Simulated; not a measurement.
# O2La2Te, HSE06 with spin-orbit coupling: a self-consistent calculation at fixed positions

Program: an electronic-structure code (development build), plane waves with its own PAW datasets. The cell is a known structure type with other elements put in, then strained and with its atoms displaced. It was generated, and needn't be a real material.

## Input

Lengths are in Å, energies in eV and positions fractional. Keys for the starting density, mixing and convergence are left out.

```yaml
crystal:
  lattice:
    - [-0.000827, 4.081493, -0.004311]
    - [4.088442, -0.000827, 0.007188]
    - [2.032433, 2.047154, -6.446706]
  atoms:
    - { symbol: O, position: [0.268703, 0.743575, 0.512076] }
    - { symbol: O, position: [0.764423, 0.286427, 0.490091] }
    - { symbol: La, position: [0.338584, 0.362675, 0.319111] }
    - { symbol: La, position: [0.660387, 0.637043, 0.690266] }
    - { symbol: Te, position: [0.960001, 0.018969, 0.010183] }
kpoints:
  mp_grid: { grid: [3, 3, 2], shift: [0, 0, 0] }
magnetization:
  noncollinear: true
  spin_orbit: true
scf:
  occupations: { method: gaussian, width: 0.0269 }
hamiltonian:
  pseudopotentials: { kind: paw_fr }
  xc: hse06
basis:
  ecutwfc: 420
```

## Result

The hybrid ran on the mesh above. Its free energy and density were then corrected to a 5×5×3 mesh, by adding the change that a PBE run showed between the two meshes.

- Free energy: -20633.2153 eV per cell, -4126.6431 eV per atom (its zero depends on the PAW datasets)
- Valence electrons: 50
- k-points at the start of the run: 10
- Spin: spinor wavefunctions, with every site's spin moment under 0.01 μB

Electrons near each atom are the smooth valence density's integral over a sphere (radii in Å: O 0.95, La 1.40, Te 1.40). The spheres may overlap, only waves up to 11 Å⁻¹ are summed, and the values aren't ionic charges.

| Atom | Electrons |
|---|---|
| O 1 | 5.77 |
| O 2 | 5.78 |
| La 3 | 8.26 |
| La 4 | 8.26 |
| Te 5 | 14.25 |

Long-wave Fourier components of the smooth valence density, as the integral over the cell of the density times exp(-iG·r), in electrons:

| h k l | d, Å | Re | Im |
|---|---|---|---|
| 0 0 1 | 6.448 | -4.07 | -0.64 |
| 0 1 0 | 3.901 | 2.57 | -1.26 |
| 1 0 1 | 3.894 | 5.67 | 2.26 |
| 0 1 1 | 3.893 | 6.97 | -2.04 |
| 1 0 0 | 3.889 | 4.96 | 2.88 |
| 0 0 2 | 3.224 | 13.2 | -1.04 |
| 0 1 -1 | 2.968 | 18.8 | -0.47 |
| 1 0 2 | 2.963 | 15.6 | 0.89 |
| 0 1 2 | 2.957 | 16.9 | -2.74 |
| 1 0 -1 | 2.957 | 16.1 | 3.19 |
| 1 -1 0 | 2.889 | 7.01 | 3.39 |
| 1 1 1 | 2.888 | 7.75 | 2.26 |
| 1 -1 1 | 2.640 | 14.5 | 2.39 |
| 1 1 0 | 2.637 | 14.4 | -0.57 |

This state isn't known to be the ground state.
